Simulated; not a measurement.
# Pb2Fe2O6, r2SCAN +U: a self-consistent calculation at fixed positions

Program: an electronic-structure code (development build), plane waves with its own PAW datasets. The cell is a known structure type with other elements put in, at an estimated volume. It was generated, and needn't be a real material.

## Input

Lengths are in Å, energies in eV and positions fractional. Keys for the starting density, mixing and convergence are left out.

```yaml
crystal:
  lattice:
    - [3.9258439, 3.9258439, 0.0]
    - [0.0, 3.9258439, 3.99123674]
    - [3.9258439, 0.0, 3.99123674]
  atoms:
    - { symbol: Pb, position: [0.0, 0.0, 0.0] }
    - { symbol: Pb, position: [0.5, 0.5, 0.5] }
    - { symbol: Fe, position: [0.2385, 0.2615, 0.2615], spin: 4.0 }
    - { symbol: Fe, position: [0.7385, 0.7615, 0.7615], spin: 4.0 }
    - { symbol: O, position: [0.4695, 0.0305, 0.0305] }
    - { symbol: O, position: [0.9695, 0.5305, 0.5305] }
    - { symbol: O, position: [0.4685, 0.5315, 0.0315] }
    - { symbol: O, position: [0.9685, 0.0315, 0.5315] }
    - { symbol: O, position: [0.4685, 0.0315, 0.5315] }
    - { symbol: O, position: [0.9685, 0.5315, 0.0315] }
kpoints:
  mp_grid: { grid: [4, 4, 4], shift: [0.0, 0.0, 0.0] }
magnetization:
  spin_polarized: true
scf:
  occupations: { method: cold, width: 0.0104 }
  lower_state_search: "off"
hamiltonian:
  pseudopotentials: { kind: paw }
  xc: r2scan
  hubbard:
    projectors: all-electron-ortho-atomic
    sites: [{ species: Fe, l: d, u_eff: 2.32 }]
basis:
  ecutwfc: 500
```

## Result

- Free energy: -36219.8874 eV per cell, -3621.9887 eV per atom (its zero depends on the PAW datasets)
- Energy extrapolated to zero smearing: -36219.8874 eV per cell
- Valence electrons: 96
- k-points at the start of the run: 13
- Spin: collinear
- Total spin moment of the cell: about 8.1 μB

Electrons near each atom are the smooth valence density's integral over a sphere (radii in Å: Pb 1.40, Fe 1.40, O 0.95). The spheres may overlap, only waves up to 11 Å⁻¹ are summed, and the values aren't ionic charges. The spin moments are the program's own, from other spheres that don't overlap.

| Atom | Electrons | Spin moment, μB |
|---|---|---|
| Pb 1 | 11.76 | 0.01 |
| Pb 2 | 11.76 | 0.01 |
| Fe 3 | 16.11 | 3.45 |
| Fe 4 | 16.11 | 3.45 |
| O 5 | 5.65 | 0.08 |
| O 6 | 5.65 | 0.08 |
| O 7 | 5.66 | 0.04 |
| O 8 | 5.66 | 0.04 |
| O 9 | 5.66 | 0.04 |
| O 10 | 5.66 | 0.04 |

Long-wave Fourier components of the smooth valence density, as the integral over the cell of the density times exp(-iG·r), in electrons:

| h k l | d, Å | Re | Im |
|---|---|---|---|
| 0 1 1 | 3.991 | -15.7 | 7.61 |
| 1 0 1 | 3.926 | -16.7 | 0.00 |
| 1 1 0 | 3.926 | -16.7 | 0.00 |
| 1 0 -1 | 2.799 | 27.0 | -0.15 |
| 1 1 2 | 2.799 | 27.0 | 0.15 |
| 1 2 1 | 2.799 | 27.0 | 0.15 |
| 1 -1 0 | 2.799 | 27.0 | -0.15 |
| 2 1 1 | 2.776 | 26.4 | 0.00 |
| 0 1 -1 | 2.776 | 26.4 | 0.00 |
| 0 0 2 | 2.279 | 12.0 | -5.56 |
| 0 2 0 | 2.279 | 12.0 | -5.56 |
| 2 0 0 | 2.279 | 12.0 | 5.56 |
| 2 2 2 | 2.279 | 12.0 | -5.56 |
| 0 2 2 | 1.996 | 37.3 | -17.5 |

This state isn't known to be the ground state.
